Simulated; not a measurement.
# Sr2RuO4, a composed functional: a self-consistent calculation at fixed positions

Program: an electronic-structure code (development build), plane waves with its own PAW datasets. The cell is strained, with displaced atoms. It was generated, and needn't be a real material.

## Input

Lengths are in Å, energies in eV and positions fractional. Keys for the starting density, mixing and convergence are left out.

```yaml
crystal:
  lattice:
    - [-0.024077, 3.948233, -0.041596]
    - [3.942143, -0.024077, -0.01632]
    - [1.98594, 2.030658, -6.378743]
  atoms:
    - { symbol: Sr, position: [0.153602, 0.116202, 0.705282] }
    - { symbol: Sr, position: [0.938263, 0.899689, 0.274435] }
    - { symbol: Ru, position: [0.508737, 0.510782, 0.973152] }
    - { symbol: O, position: [0.464511, 0.981136, 0.00947] }
    - { symbol: O, position: [0.974612, 0.434892, 0.004441] }
    - { symbol: O, position: [0.32941, 0.306548, 0.3492] }
    - { symbol: O, position: [0.682168, 0.622365, 0.692941] }
kpoints:
  mp_grid: { grid: [5, 5, 3], shift: [0.0, 0.0, 0.0] }
magnetization:
  spin_polarized: false
scf:
  occupations: { method: tetrahedron }
  lower_state_search: "off"
hamiltonian:
  pseudopotentials: { kind: paw }
  xc: { exchange: r2scan, correlation: pbesol }
basis:
  ecutwfc: 500
```

## Result

- Free energy: -15306.3822 eV per cell, -2186.6260 eV per atom (its zero depends on the PAW datasets)
- Valence electrons: 60
- k-points at the start of the run: 38
- Spin: not polarised

Electrons near each atom are the smooth valence density's integral over a sphere (radii in Å: Sr 1.40, Ru 1.40, O 0.95). The spheres may overlap, only waves up to 11 Å⁻¹ are summed, and the values aren't ionic charges.

| Atom | Electrons |
|---|---|
| Sr 1 | 8.13 |
| Sr 2 | 8.16 |
| Ru 3 | 15.93 |
| O 4 | 5.80 |
| O 5 | 5.79 |
| O 6 | 5.66 |
| O 7 | 5.79 |

Long-wave Fourier components of the smooth valence density, as its integral over the cell times exp(-iG·r), in electrons:

| h k l | d, Å | Re | Im |
|---|---|---|---|
| 0 0 1 | 6.348 | 16.3 | 2.20 |
| 1 0 1 | 3.792 | -11.9 | -1.54 |
| 0 1 1 | 3.774 | -10.5 | -3.03 |
| 0 1 0 | 3.756 | -7.11 | -2.44 |
| 1 0 0 | 3.747 | -6.87 | -2.23 |
| 0 0 2 | 3.174 | 4.68 | 2.87 |
| 1 0 2 | 2.918 | -8.97 | -3.86 |
| 0 1 2 | 2.897 | -8.31 | -5.04 |
| 0 1 -1 | 2.872 | -6.98 | 4.94 |
| 1 0 -1 | 2.856 | -6.31 | 4.81 |
| 1 -1 0 | 2.807 | 17.2 | -3.52 |
| 1 1 1 | 2.772 | 17.0 | -4.63 |
| 1 -1 1 | 2.576 | -4.34 | 3.86 |
| 1 1 2 | 2.560 | -7.53 | 0.04 |

This state isn't known to be the ground state.
